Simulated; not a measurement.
# AuIn2, PBE: a self-consistent calculation at fixed positions

Program: an electronic-structure code (development build), plane waves with its own PAW datasets. The cell is a known structure type with other elements put in, at an estimated volume. It was generated, and needn't be a real material.

## Input

Lengths are in Å, energies in eV and positions fractional. Keys for the starting density, mixing and convergence are left out.

```yaml
crystal:
  lattice:
    - [0.0, 3.24775, 3.24775]
    - [3.24775, 0.0, 3.24775]
    - [3.24775, 3.24775, 0.0]
  atoms:
    - { symbol: Au, position: [0.0, 0.0, 0.0] }
    - { symbol: In, position: [0.25, 0.25, 0.25] }
    - { symbol: In, position: [0.75, 0.75, 0.75] }
kpoints:
  mp_grid: { grid: [5, 5, 5], shift: [0.0, 0.0, 0.0] }
magnetization:
  spin_polarized: false
scf:
  occupations: { method: fermi_dirac, width: 0.0121 }
  lower_state_search: "off"
hamiltonian:
  pseudopotentials: { kind: paw }
  xc: pbe
basis:
  ecutwfc: 420
```

## Result

- Free energy: -24345.6242 eV per cell, -8115.2081 eV per atom (its zero depends on the PAW datasets)
- Energy extrapolated to zero smearing: -24345.6224 eV per cell
- Valence electrons: 45
- k-points at the start of the run: 10
- Spin: not polarised

Electrons near each atom are the smooth valence density's integral over a sphere (radii in Å: Au 1.40, In 1.40). The spheres may overlap, only waves up to 11 Å⁻¹ are summed, and the values aren't ionic charges.

| Atom | Electrons |
|---|---|
| Au 1 | 18.00 |
| In 2 | 11.50 |
| In 3 | 11.50 |

Long-wave Fourier components of the smooth valence density, as its integral over the cell times exp(-iG·r), in electrons:

| h k l | d, Å | Re | Im |
|---|---|---|---|
| 0 0 1 | 3.750 | 13.8 | 0.00 |
| 0 1 0 | 3.750 | 13.8 | 0.00 |
| 1 0 0 | 3.750 | 13.8 | 0.00 |
| 1 1 1 | 3.750 | 13.8 | 0.00 |
| 0 1 1 | 3.248 | -3.62 | 0.00 |
| 1 0 1 | 3.248 | -3.62 | 0.00 |
| 1 1 0 | 3.248 | -3.62 | 0.00 |
| 0 1 -1 | 2.296 | 20.0 | 0.00 |
| 1 0 -1 | 2.296 | 20.0 | 0.00 |
| 1 1 2 | 2.296 | 20.0 | 0.00 |
| 1 2 1 | 2.296 | 20.0 | 0.00 |
| 1 -1 0 | 2.296 | 20.0 | 0.00 |
| 2 1 1 | 2.296 | 20.0 | 0.00 |
| 0 1 2 | 1.958 | 6.71 | 0.00 |

This state isn't known to be the ground state.
